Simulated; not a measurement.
# WN, r2SCAN: a self-consistent calculation at fixed positions

Program: an electronic-structure code (development build), plane waves with its own PAW datasets. The cell is a crystal's, with a point defect. It was generated, and needn't be a real material.

## Input

Lengths are in Å, energies in eV and positions fractional. Keys for the starting density, mixing and convergence are left out.

```yaml
crystal:
  lattice:
    - [1.469662, 2.412976, 0.032319]
    - [-1.54159, 2.454504, 0.025854]
    - [0.036206, -1.558962, 5.600535]
  atoms:
    - { symbol: W, position: [0.035296, 0.012873, 0.006696] }
    - { symbol: "N", position: [0.146325, 0.228107, 0.542134] }
kpoints:
  mp_grid: { grid: [7, 7, 3], shift: [0.0, 0.5, 0.5] }
magnetization:
  spin_polarized: false
scf:
  occupations: { method: cold, width: 0.0749 }
  lower_state_search: "off"
hamiltonian:
  pseudopotentials: { kind: paw }
  xc: r2scan
basis:
  ecutwfc: 500
```

## Result

- Free energy: -10773.9753 eV per cell, -5386.9877 eV per atom (its zero depends on the PAW datasets)
- Energy extrapolated to zero smearing: -10773.9755 eV per cell
- Valence electrons: 19
- k-points at the start of the run: 74
- Spin: not polarised

Electrons near each atom are the smooth valence density's integral over a sphere (radii in Å: W 1.40, N 1.02). The spheres may overlap, only waves up to 11 Å⁻¹ are summed, and the values aren't ionic charges.

| Atom | Electrons |
|---|---|
| W 1 | 11.97 |
| N 2 | 4.08 |

Long-wave Fourier components of the smooth valence density, as the integral over the cell of the density times exp(-iG·r), in electrons:

| h k l | d, Å | Re | Im |
|---|---|---|---|
| 0 0 1 | 5.619 | 6.99 | 0.66 |
| 0 0 2 | 2.809 | 9.52 | -2.13 |
| 0 1 0 | 2.566 | 6.14 | -3.13 |
| 1 0 0 | 2.506 | 6.99 | -3.29 |
| 0 1 -1 | 2.473 | 4.51 | 2.15 |
| 1 0 -1 | 2.410 | 3.18 | 0.56 |
| 1 1 -1 | 2.400 | 6.18 | 0.82 |
| 1 1 0 | 2.352 | 3.06 | -3.21 |
| 0 1 1 | 2.217 | 4.99 | 1.61 |
| 1 0 1 | 2.183 | 3.61 | 0.84 |
| 1 1 -2 | 2.086 | 3.57 | -2.85 |
| 0 1 -2 | 2.047 | 5.37 | -1.51 |
| 1 0 -2 | 2.007 | 5.62 | -1.26 |
| 1 1 1 | 1.995 | 5.25 | -0.37 |

This state isn't known to be the ground state.
